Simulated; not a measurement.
# V2F6K2, r2SCAN: a self-consistent calculation at fixed positions

Program: an electronic-structure code (development build), plane waves with its own PAW datasets. The cell is a slab in vacuum. It was generated, and needn't be a real material.

## Input

Lengths are in Å, energies in eV and positions fractional. Keys for the starting density, mixing and convergence are left out.

```yaml
crystal:
  lattice:
    - [4.099908, 0.0, 0.0]
    - [0.045385, 4.081252, 0.0]
    - [0.0, 0.0, 17.264282]
  atoms:
    - { symbol: V, position: [0.496057, 0.508897, 0.049508], spin: 2.0 }
    - { symbol: V, position: [0.495921, 0.496783, 0.291113], spin: -2.0 }
    - { symbol: F, position: [0.505365, 0.501731, 0.168493] }
    - { symbol: F, position: [0.486934, 0.484151, 0.399116] }
    - { symbol: F, position: [0.009951, 0.488009, 0.051998] }
    - { symbol: F, position: [0.985406, 0.509706, 0.290536] }
    - { symbol: F, position: [0.493623, 0.979928, 0.055759] }
    - { symbol: F, position: [0.517608, 0.000749, 0.292211] }
    - { symbol: K, position: [0.961639, 0.990491, 0.177423] }
    - { symbol: K, position: [0.002223, 0.02076, 0.410436] }
kpoints:
  mp_grid: { grid: [5, 5, 1], shift: [0.0, 0.0, 0.0] }
magnetization:
  spin_polarized: true
scf:
  occupations: { method: gaussian, width: 0.0117 }
hamiltonian:
  pseudopotentials: { kind: paw }
  xc: r2scan
basis:
  ecutwfc: 500
```

## Result

- Free energy: -13789.3655 eV per cell, -1378.9366 eV per atom (its zero depends on the PAW datasets)
- Energy extrapolated to zero smearing: -13789.3651 eV per cell
- Valence electrons: 86
- k-points at the start of the run: 13
- Spin: collinear
- Total spin moment of the cell: about 0.0 μB

Electrons near each atom are the smooth valence density's integral over a sphere (radii in Å: V 1.40, F 0.96, K 1.40). The spheres may overlap, only waves up to 11 Å⁻¹ are summed, and the values aren't ionic charges. The spin moments are the program's own, from other spheres that don't overlap.

| Atom | Electrons | Spin moment, μB |
|---|---|---|
| V 1 | 12.28 | 2.11 |
| V 2 | 12.67 | -2.02 |
| F 3 | 6.76 | -0.01 |
| F 4 | 6.78 | -0.03 |
| F 5 | 6.76 | 0.03 |
| F 6 | 6.78 | -0.03 |
| F 7 | 6.77 | 0.04 |
| F 8 | 6.78 | -0.03 |
| K 9 | 7.84 | 0.00 |
| K 10 | 7.81 | 0.00 |

Long-wave Fourier components of the smooth valence density, as its integral over the cell times exp(-iG·r), in electrons:

| h k l | d, Å | Re | Im |
|---|---|---|---|
| 0 0 1 | 17.264 | 12.7 | -57.2 |
| 0 0 2 | 8.632 | -4.97 | -1.29 |
| 0 0 3 | 5.755 | 20.1 | -14.9 |
| 0 0 4 | 4.316 | 3.65 | -21.0 |
| 1 0 0 | 4.100 | -19.8 | 1.25 |
| 0 1 0 | 4.081 | -19.7 | 0.00 |
| 1 0 1 | 3.989 | -5.28 | 13.1 |
| 1 0 -1 | 3.989 | -8.99 | -12.8 |
| 0 1 1 | 3.972 | -7.23 | 14.7 |
| 0 1 -1 | 3.972 | -7.29 | -10.4 |
| 1 0 2 | 3.703 | 1.89 | -1.56 |
| 1 0 -2 | 3.703 | 0.24 | -3.82 |
| 0 1 2 | 3.690 | 2.78 | 0.48 |
| 0 1 -2 | 3.690 | -1.38 | -1.02 |

This state isn't known to be the ground state.
